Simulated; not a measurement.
# O6B2Cs6, PBE: a self-consistent calculation at fixed positions

Program: an electronic-structure code (development build), plane waves with its own PAW datasets. The cell is a known structure type with other elements put in, at an estimated volume. It was generated, and needn't be a real material.

## Input

Lengths are in Å, energies in eV and positions fractional. Keys for the starting density, mixing and convergence are left out.

```yaml
crystal:
  lattice:
    - [10.492137, 0.0, 0.0]
    - [-5.246069, 9.086462, 0.0]
    - [0.0, 0.0, 4.270385]
  atoms:
    - { symbol: O, position: [0.5695, 0.1593, 0.25] }
    - { symbol: O, position: [0.4102, 0.5695, 0.75] }
    - { symbol: O, position: [0.8407, 0.4102, 0.25] }
    - { symbol: O, position: [0.4305, 0.8407, 0.75] }
    - { symbol: O, position: [0.5898, 0.4305, 0.25] }
    - { symbol: O, position: [0.1593, 0.5898, 0.75] }
    - { symbol: B, position: [0.6667, 0.3333, 0.25] }
    - { symbol: B, position: [0.3334, 0.6667, 0.75] }
    - { symbol: Cs, position: [0.2963, 0.3551, 0.25] }
    - { symbol: Cs, position: [0.9412, 0.2963, 0.75] }
    - { symbol: Cs, position: [0.6449, 0.9412, 0.25] }
    - { symbol: Cs, position: [0.7037, 0.6449, 0.75] }
    - { symbol: Cs, position: [0.0588, 0.7037, 0.25] }
    - { symbol: Cs, position: [0.3551, 0.0588, 0.75] }
kpoints:
  mp_grid: { grid: [2, 2, 4], shift: [0.0, 0.0, 0.5] }
magnetization:
  spin_polarized: false
scf:
  occupations: { method: cold, width: 0.0921 }
  lower_state_search: "off"
hamiltonian:
  pseudopotentials: { kind: paw }
  xc: pbe
basis:
  ecutwfc: 420
```

## Result

- Free energy: -37747.4263 eV per cell, -2696.2447 eV per atom (its zero depends on the PAW datasets)
- Energy extrapolated to zero smearing: -37747.4263 eV per cell
- Valence electrons: 96
- k-points at the start of the run: 8
- Spin: not polarised

Electrons near each atom are the smooth valence density's integral over a sphere (radii in Å: O 0.95, B 1.15, Cs 1.40). The spheres may overlap, only waves up to 11 Å⁻¹ are summed, and the values aren't ionic charges.

| Atom | Electrons |
|---|---|
| O 1 | 5.62 |
| O 2 | 5.62 |
| O 3 | 5.62 |
| O 4 | 5.62 |
| O 5 | 5.62 |
| O 6 | 5.62 |
| B 7 | 3.32 |
| B 8 | 3.32 |
| Cs 9 | 6.70 |
| Cs 10 | 6.70 |
| Cs 11 | 6.70 |
| Cs 12 | 6.70 |
| Cs 13 | 6.70 |
| Cs 14 | 6.70 |

Long-wave Fourier components of the smooth valence density, as its integral over the cell times exp(-iG·r), in electrons:

| h k l | d, Å | Re | Im |
|---|---|---|---|
| 0 1 0 | 9.086 | -16.9 | 0.00 |
| 1 -1 0 | 9.086 | -16.9 | 0.00 |
| 1 0 0 | 9.086 | -16.9 | 0.00 |
| 1 -2 0 | 5.246 | -2.65 | 0.00 |
| 1 1 0 | 5.246 | -2.65 | 0.00 |
| 2 -1 0 | 5.246 | -2.65 | 0.00 |
| 0 2 0 | 4.543 | 1.51 | 0.00 |
| 2 -2 0 | 4.543 | 1.51 | 0.00 |
| 2 0 0 | 4.543 | 1.51 | 0.00 |
| 0 1 1 | 3.865 | -16.9 | 0.00 |
| 0 1 -1 | 3.865 | 16.9 | 0.00 |
| 1 -1 1 | 3.865 | -16.9 | 0.00 |
| 1 -1 -1 | 3.865 | 16.9 | 0.00 |
| 1 0 1 | 3.865 | 16.9 | 0.00 |

This state isn't known to be the ground state.
